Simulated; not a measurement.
# K2Cl2, r2SCAN: a self-consistent calculation at fixed positions

Program: an electronic-structure code (development build), plane waves with its own PAW datasets. The cell is a known structure type with other elements put in, at an estimated volume, with no exact symmetry. It was generated, and needn't be a real material.

## Input

Lengths are in Å, energies in eV and positions fractional. Keys for the starting density, mixing and convergence are left out.

```yaml
crystal:
  lattice:
    - [-3.33549695, 0.01108689, 3.3469154]
    - [3.33344798, 0.0032448, 3.34486643]
    - [-0.00784209, 6.67997218, 0.01433168]
  atoms:
    - { symbol: K, position: [0.993216, 0.028472, 0.995779] }
    - { symbol: K, position: [0.475253, 0.44169, 0.50714] }
    - { symbol: Cl, position: [0.051995, 0.044355, 0.496593] }
    - { symbol: Cl, position: [0.456982, 0.544185, 0.989843] }
kpoints:
  mp_grid: { grid: [4, 4, 3], shift: [0.0, 0.5, 0.0] }
magnetization:
  spin_polarized: false
scf:
  occupations: { method: fermi_dirac }
  lower_state_search: "off"
hamiltonian:
  pseudopotentials: { kind: paw }
  xc: r2scan
basis:
  ecutwfc: 500
```

## Result

- Free energy: -5260.5406 eV per cell, -1315.1352 eV per atom (its zero depends on the PAW datasets)
- Energy extrapolated to zero smearing: -5260.5406 eV per cell
- Valence electrons: 32
- k-points at the start of the run: 24
- Spin: not polarised

Electrons near each atom are the smooth valence density's integral over a sphere (radii in Å: K 1.40, Cl 1.28). The spheres may overlap, only waves up to 11 Å⁻¹ are summed, and the values aren't ionic charges.

| Atom | Electrons |
|---|---|
| K 1 | 7.79 |
| K 2 | 7.83 |
| Cl 3 | 6.23 |
| Cl 4 | 6.21 |

Long-wave Fourier components of the smooth valence density, as its integral over the cell times exp(-iG·r), in electrons:

| h k l | d, Å | Re | Im |
|---|---|---|---|
| 0 0 1 | 6.680 | -0.01 | 0.82 |
| 1 0 0 | 4.725 | -0.02 | -4.04 |
| 0 1 0 | 4.722 | 0.33 | -3.63 |
| 1 0 1 | 3.866 | 3.05 | 0.96 |
| 0 1 1 | 3.858 | 2.50 | 3.24 |
| 0 1 -1 | 3.853 | 2.48 | 4.21 |
| 1 0 -1 | 3.849 | 2.89 | 1.96 |
| 1 1 0 | 3.346 | 17.8 | -0.40 |
| 0 0 2 | 3.340 | 19.2 | 0.50 |
| 1 -1 0 | 3.334 | 18.4 | 2.00 |
| 1 1 1 | 2.997 | 1.11 | -0.69 |
| 1 1 -1 | 2.986 | 1.38 | -1.68 |
| 1 -1 1 | 2.986 | -0.64 | 4.63 |
| 1 -1 -1 | 2.981 | -0.44 | 3.68 |

This state isn't known to be the ground state.
